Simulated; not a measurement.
# AsSe2Rb, PBE: a self-consistent calculation at fixed positions

Program: an electronic-structure code (development build), plane waves with its own PAW datasets. The cell is a known structure type with other elements put in, at an estimated volume. It was generated, and needn't be a real material.

## Input

Lengths are in Å, energies in eV and positions fractional. Keys for the starting density, mixing and convergence are left out.

```yaml
crystal:
  lattice:
    - [4.146105, 0.0, 0.0]
    - [-2.073052, 3.590634, 0.0]
    - [0.0, -2.393753, 7.827416]
  atoms:
    - { symbol: As, position: [0.5, 0.0, 0.5] }
    - { symbol: Se, position: [0.2311, 0.4622, 0.6933] }
    - { symbol: Se, position: [0.7689, 0.5378, 0.3067] }
    - { symbol: Rb, position: [0.0, 0.0, 0.0] }
kpoints:
  mp_grid: { grid: [5, 5, 3], shift: [0.0, 0.0, 0.0] }
magnetization:
  spin_polarized: false
scf:
  occupations: { method: tetrahedron }
  lower_state_search: "off"
hamiltonian:
  pseudopotentials: { kind: paw }
  xc: pbe
basis:
  ecutwfc: 420
```

## Result

- Free energy: -19063.6128 eV per cell, -4765.9032 eV per atom (its zero depends on the PAW datasets)
- Valence electrons: 56
- k-points at the start of the run: 24
- Spin: not polarised

Electrons near each atom are the smooth valence density's integral over a sphere (radii in Å: As 1.40, Se 1.40, Rb 1.40). The spheres may overlap, only waves up to 11 Å⁻¹ are summed, and the values aren't ionic charges.

| Atom | Electrons |
|---|---|
| As 1 | 13.53 |
| Se 2 | 14.90 |
| Se 3 | 14.90 |
| Rb 4 | 7.47 |

Long-wave Fourier components of the smooth valence density, as the integral over the cell of the density times exp(-iG·r), in electrons:

| h k l | d, Å | Re | Im |
|---|---|---|---|
| 0 0 1 | 7.827 | -16.7 | 0.00 |
| 0 0 2 | 3.914 | -2.27 | 0.00 |
| 0 1 -1 | 3.549 | -3.03 | 0.00 |
| 1 -1 0 | 3.549 | -3.03 | 0.00 |
| 1 0 0 | 3.549 | -3.03 | 0.00 |
| 0 1 0 | 3.434 | -7.37 | 0.00 |
| 1 0 -1 | 3.434 | -7.37 | 0.00 |
| 1 -1 1 | 3.434 | -7.37 | 0.00 |
| 0 1 -2 | 3.063 | 34.0 | 0.00 |
| 1 -1 -1 | 3.063 | 34.0 | 0.00 |
| 1 0 1 | 3.063 | 34.0 | 0.00 |
| 0 1 1 | 2.853 | 6.02 | 0.00 |
| 1 -1 2 | 2.853 | 6.02 | 0.00 |
| 1 0 -2 | 2.853 | 6.02 | 0.00 |

This state isn't known to be the ground state.
